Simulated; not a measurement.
# GaHGeCa, PBE: a self-consistent calculation at fixed positions

Program: an electronic-structure code (development build), plane waves with its own PAW datasets. The cell matches entry 4124018 of the Crystallography Open Database, at 1.014 times its volume per atom.

## Input

Lengths are in Å, energies in eV and positions fractional. Keys for the starting density, mixing and convergence are left out.

```yaml
crystal:
  lattice:
    - [2.084893, 3.611135, 0.0]
    - [-2.084893, 3.611135, 0.0]
    - [0.0, 0.0, 4.821336]
  atoms:
    - { symbol: Ga, position: [0.6667, 0.6666, 0.5652] }
    - { symbol: H, position: [0.6667, 0.6666, 0.9293] }
    - { symbol: Ge, position: [0.3333, 0.3334, 0.4243] }
    - { symbol: Ca, position: [0.0, 0.0, 0.0] }
kpoints:
  mp_grid: { grid: [5, 5, 4], shift: [0.0, 0.0, 0.5] }
magnetization:
  spin_polarized: false
scf:
  occupations: { method: fermi_dirac }
  lower_state_search: "off"
hamiltonian:
  pseudopotentials: { kind: paw }
  xc: pbe
basis:
  ecutwfc: 420
```

## Result

- Free energy: -9912.4099 eV per cell, -2478.1025 eV per atom (its zero depends on the PAW datasets)
- Energy extrapolated to zero smearing: -9912.4082 eV per cell
- Valence electrons: 38
- k-points at the start of the run: 30
- Spin: not polarised

Electrons near each atom are the smooth valence density's integral over a sphere (radii in Å: Ga 1.40, H 0.66, Ge 1.40, Ca 1.40). The spheres may overlap, only waves up to 11 Å⁻¹ are summed, and the values aren't ionic charges.

| Atom | Electrons |
|---|---|
| Ga 1 | 12.26 |
| H 2 | 0.67 |
| Ge 3 | 13.09 |
| Ca 4 | 8.44 |

Long-wave Fourier components of the smooth valence density, as its integral over the cell times exp(-iG·r), in electrons:

| h k l | d, Å | Re | Im |
|---|---|---|---|
| 0 0 1 | 4.821 | -12.4 | -0.70 |
| 0 1 0 | 3.611 | -4.38 | 0.00 |
| 1 1 0 | 3.611 | -4.36 | 0.00 |
| 1 0 0 | 3.611 | -4.36 | 0.00 |
| 0 1 1 | 2.890 | 6.28 | 1.03 |
| 0 1 -1 | 2.890 | 20.5 | 0.50 |
| 1 0 1 | 2.890 | 6.27 | 1.03 |
| 1 0 -1 | 2.890 | 20.5 | 0.50 |
| 1 1 1 | 2.890 | 20.5 | -0.50 |
| 1 1 -1 | 2.890 | 6.27 | -1.03 |
| 0 0 2 | 2.411 | 15.2 | 1.45 |
| 1 2 0 | 2.085 | 18.9 | 0.00 |
| 1 -1 0 | 2.085 | 18.9 | 0.00 |
| 2 1 0 | 2.085 | 18.9 | 0.00 |

This state isn't known to be the ground state.
